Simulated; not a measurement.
# Si2Ge2Li2, r2SCAN: a self-consistent calculation at fixed positions

Program: an electronic-structure code (development build), plane waves with its own PAW datasets. The cell is a known structure type with other elements put in, at an estimated volume. It was generated, and needn't be a real material.

## Input

Lengths are in Å, energies in eV and positions fractional. Keys for the starting density, mixing and convergence are left out.

```yaml
crystal:
  lattice:
    - [4.118669, 0.0, 0.0]
    - [-2.059335, 3.566876, 0.0]
    - [0.0, 0.0, 6.691481]
  atoms:
    - { symbol: Si, position: [0.3333, 0.6667, 0.059] }
    - { symbol: Si, position: [0.6666, 0.3333, 0.559] }
    - { symbol: Ge, position: [0.3333, 0.6667, 0.444] }
    - { symbol: Ge, position: [0.6666, 0.3333, 0.944] }
    - { symbol: Li, position: [0.0, 0.0, 0.247] }
    - { symbol: Li, position: [0.0, 0.0, 0.747] }
kpoints:
  mp_grid: { grid: [5, 5, 3], shift: [0.0, 0.0, 0.0] }
magnetization:
  spin_polarized: false
scf:
  occupations: { method: fermi_dirac, width: 0.0555 }
  lower_state_search: "off"
hamiltonian:
  pseudopotentials: { kind: paw }
  xc: r2scan
basis:
  ecutwfc: 500
```

## Result

- Free energy: -10293.9052 eV per cell, -1715.6509 eV per atom (its zero depends on the PAW datasets)
- Energy extrapolated to zero smearing: -10293.8911 eV per cell
- Valence electrons: 42
- k-points at the start of the run: 24
- Spin: not polarised

Electrons near each atom are the smooth valence density's integral over a sphere (radii in Å: Si 1.40, Ge 1.40, Li 1.40). The spheres may overlap, only waves up to 11 Å⁻¹ are summed, and the values aren't ionic charges.

| Atom | Electrons |
|---|---|
| Si 1 | 3.36 |
| Si 2 | 3.36 |
| Ge 3 | 13.08 |
| Ge 4 | 13.08 |
| Li 5 | 2.81 |
| Li 6 | 2.81 |

Long-wave Fourier components of the smooth valence density, as its integral over the cell times exp(-iG·r), in electrons:

| h k l | d, Å | Re | Im |
|---|---|---|---|
| 0 1 0 | 3.567 | -8.19 | 0.00 |
| 1 0 0 | 3.567 | -8.19 | 0.00 |
| 1 -1 0 | 3.567 | -8.19 | 0.00 |
| 0 0 2 | 3.346 | 13.9 | 11.2 |
| 0 1 1 | 3.148 | 6.71 | -14.2 |
| 0 1 -1 | 3.148 | -6.71 | -14.2 |
| 1 0 1 | 3.148 | -6.71 | 14.2 |
| 1 0 -1 | 3.148 | 6.70 | 14.2 |
| 1 -1 1 | 3.148 | 6.71 | -14.2 |
| 1 -1 -1 | 3.148 | -6.70 | -14.2 |
| 0 1 2 | 2.440 | -10.0 | -5.32 |
| 0 1 -2 | 2.440 | -10.0 | 5.32 |
| 1 0 2 | 2.440 | -10.0 | -5.32 |
| 1 0 -2 | 2.440 | -10.0 | 5.32 |

This state isn't known to be the ground state.
